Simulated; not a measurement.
# Ca2P2H4O4, r2SCAN: a self-consistent calculation at fixed positions

Program: an electronic-structure code (development build), plane waves with its own PAW datasets. The cell is a known structure type with other elements put in, then strained and with its atoms displaced. It was generated, and needn't be a real material.

## Input

Lengths are in Å, energies in eV and positions fractional. Keys for the starting density, mixing and convergence are left out.

```yaml
crystal:
  lattice:
    - [-0.025461, 5.545579, -0.049354]
    - [4.949584, -2.795216, 0.195647]
    - [1.936474, 0.047918, -6.592481]
  atoms:
    - { symbol: Ca, position: [0.235258, 0.002838, 0.010552] }
    - { symbol: Ca, position: [0.761337, 0.986468, 0.008534] }
    - { symbol: P, position: [0.801848, 0.607728, 0.72327] }
    - { symbol: P, position: [0.223763, 0.39587, 0.2647] }
    - { symbol: H, position: [0.650971, 0.685671, 0.574954] }
    - { symbol: H, position: [0.986667, 0.307179, 0.435888] }
    - { symbol: H, position: [0.33816, 0.310033, 0.427094] }
    - { symbol: H, position: [0.041316, 0.710061, 0.587042] }
    - { symbol: O, position: [0.956328, 0.874036, 0.859252] }
    - { symbol: O, position: [0.081114, 0.174236, 0.143466] }
    - { symbol: O, position: [0.648793, 0.27251, 0.844515] }
    - { symbol: O, position: [0.374414, 0.714705, 0.159843] }
kpoints:
  mp_grid: { grid: [4, 4, 3], shift: [0.0, 0.0, 0.5] }
magnetization:
  spin_polarized: false
scf:
  occupations: { method: fermi_dirac, width: 0.1496 }
  lower_state_search: "off"
hamiltonian:
  pseudopotentials: { kind: paw }
  xc: r2scan
basis:
  ecutwfc: 500
```

## Result

- Free energy: -7498.9821 eV per cell, -624.9152 eV per atom (its zero depends on the PAW datasets)
- Energy extrapolated to zero smearing: -7498.8523 eV per cell
- Valence electrons: 58
- k-points at the start of the run: 26
- Spin: not polarised

Electrons near each atom are the smooth valence density's integral over a sphere (radii in Å: Ca 1.40, P 1.39, H 0.66, O 0.95). The spheres may overlap, only waves up to 11 Å⁻¹ are summed, and the values aren't ionic charges.

| Atom | Electrons |
|---|---|
| Ca 1 | 9.67 |
| Ca 2 | 9.60 |
| P 3 | 5.99 |
| P 4 | 7.27 |
| H 5 | 0.71 |
| H 6 | 0.68 |
| H 7 | 0.76 |
| H 8 | 0.77 |
| O 9 | 5.95 |
| O 10 | 6.07 |
| O 11 | 5.83 |
| O 12 | 5.94 |

Long-wave Fourier components of the smooth valence density, as its integral over the cell times exp(-iG·r), in electrons:

| h k l | d, Å | Re | Im |
|---|---|---|---|
| 0 0 1 | 6.655 | 26.2 | -1.04 |
| 1 -1 0 | 4.826 | 8.03 | 0.81 |
| 0 1 0 | 4.785 | 13.5 | -0.44 |
| 1 0 0 | 4.770 | 6.38 | -0.77 |
| 0 1 1 | 4.443 | 16.3 | 0.26 |
| 1 0 1 | 4.160 | -12.8 | 0.93 |
| 1 -1 -1 | 4.130 | -13.4 | 1.56 |
| 1 -1 1 | 3.716 | 18.0 | -0.58 |
| 1 0 -1 | 3.645 | 16.6 | -1.45 |
| 0 1 -1 | 3.495 | 18.7 | -0.85 |
| 0 0 2 | 3.327 | 4.37 | -1.55 |
| 0 1 2 | 3.119 | 17.2 | 0.51 |
| 1 0 2 | 2.926 | -6.98 | 0.93 |
| 1 -1 -2 | 2.893 | -7.80 | 0.28 |

This state isn't known to be the ground state.
